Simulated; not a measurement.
# As2I6, r2SCAN: a self-consistent calculation at fixed positions

Program: an electronic-structure code (development build), plane waves with its own PAW datasets. The cell is strained, with displaced atoms. It was generated, and needn't be a real material.

## Input

Lengths are in Å, energies in eV and positions fractional. Keys for the starting density, mixing and convergence are left out.

```yaml
crystal:
  lattice:
    - [3.058235, -2.389013, -5.984488]
    - [-0.006029, 3.849179, -5.985919]
    - [5.22394, 6.347014, 0.079281]
  atoms:
    - { symbol: As, position: [0.192557, 0.616398, 0.584498] }
    - { symbol: As, position: [0.816285, 0.378138, 0.423397] }
    - { symbol: I, position: [0.437591, 0.810726, 0.24843] }
    - { symbol: I, position: [0.757471, 0.169769, 0.256187] }
    - { symbol: I, position: [0.057698, 0.50806, 0.243304] }
    - { symbol: I, position: [0.570904, 0.172907, 0.746664] }
    - { symbol: I, position: [0.258405, 0.818238, 0.747042] }
    - { symbol: I, position: [0.930479, 0.500052, 0.758633] }
kpoints:
  mp_grid: { grid: [3, 4, 3], shift: [0.5, 0.0, 0.5] }
magnetization:
  spin_polarized: false
scf:
  occupations: { method: fermi_dirac, width: 0.0291 }
  lower_state_search: "off"
hamiltonian:
  pseudopotentials: { kind: paw }
  xc: r2scan
basis:
  ecutwfc: 500
```

## Result

- Free energy: -54898.7396 eV per cell, -6862.3425 eV per atom (its zero depends on the PAW datasets)
- Energy extrapolated to zero smearing: -54898.7396 eV per cell
- Valence electrons: 132
- k-points at the start of the run: 19
- Spin: not polarised

Electrons near each atom are the smooth valence density's integral over a sphere (radii in Å: As 1.40, I 1.40). The spheres may overlap, only waves up to 11 Å⁻¹ are summed, and the values aren't ionic charges.

| Atom | Electrons |
|---|---|
| As 1 | 13.86 |
| As 2 | 13.89 |
| I 3 | 15.08 |
| I 4 | 15.08 |
| I 5 | 15.09 |
| I 6 | 15.08 |
| I 7 | 15.10 |
| I 8 | 15.07 |

Long-wave Fourier components of the smooth valence density, as its integral over the cell times exp(-iG·r), in electrons:

| h k l | d, Å | Re | Im |
|---|---|---|---|
| 0 0 1 | 7.227 | -23.5 | 0.58 |
| 1 1 0 | 6.003 | 8.24 | -0.73 |
| 1 0 0 | 5.851 | 10.0 | 1.45 |
| 0 1 1 | 5.811 | 7.39 | 0.98 |
| 1 1 1 | 5.358 | -25.2 | -0.67 |
| 0 1 0 | 5.328 | -22.4 | 1.46 |
| 1 0 -1 | 5.295 | -24.2 | 1.21 |
| 1 1 -1 | 4.118 | 5.09 | 0.10 |
| 1 0 1 | 4.047 | 8.97 | -1.77 |
| 0 1 2 | 4.006 | 8.62 | -2.09 |
| 0 0 2 | 3.613 | -57.7 | -0.53 |
| 2 1 0 | 3.565 | -13.2 | -0.96 |
| 1 2 1 | 3.556 | -11.3 | -1.35 |
| 0 1 -1 | 3.555 | 18.6 | 1.12 |

This state isn't known to be the ground state.
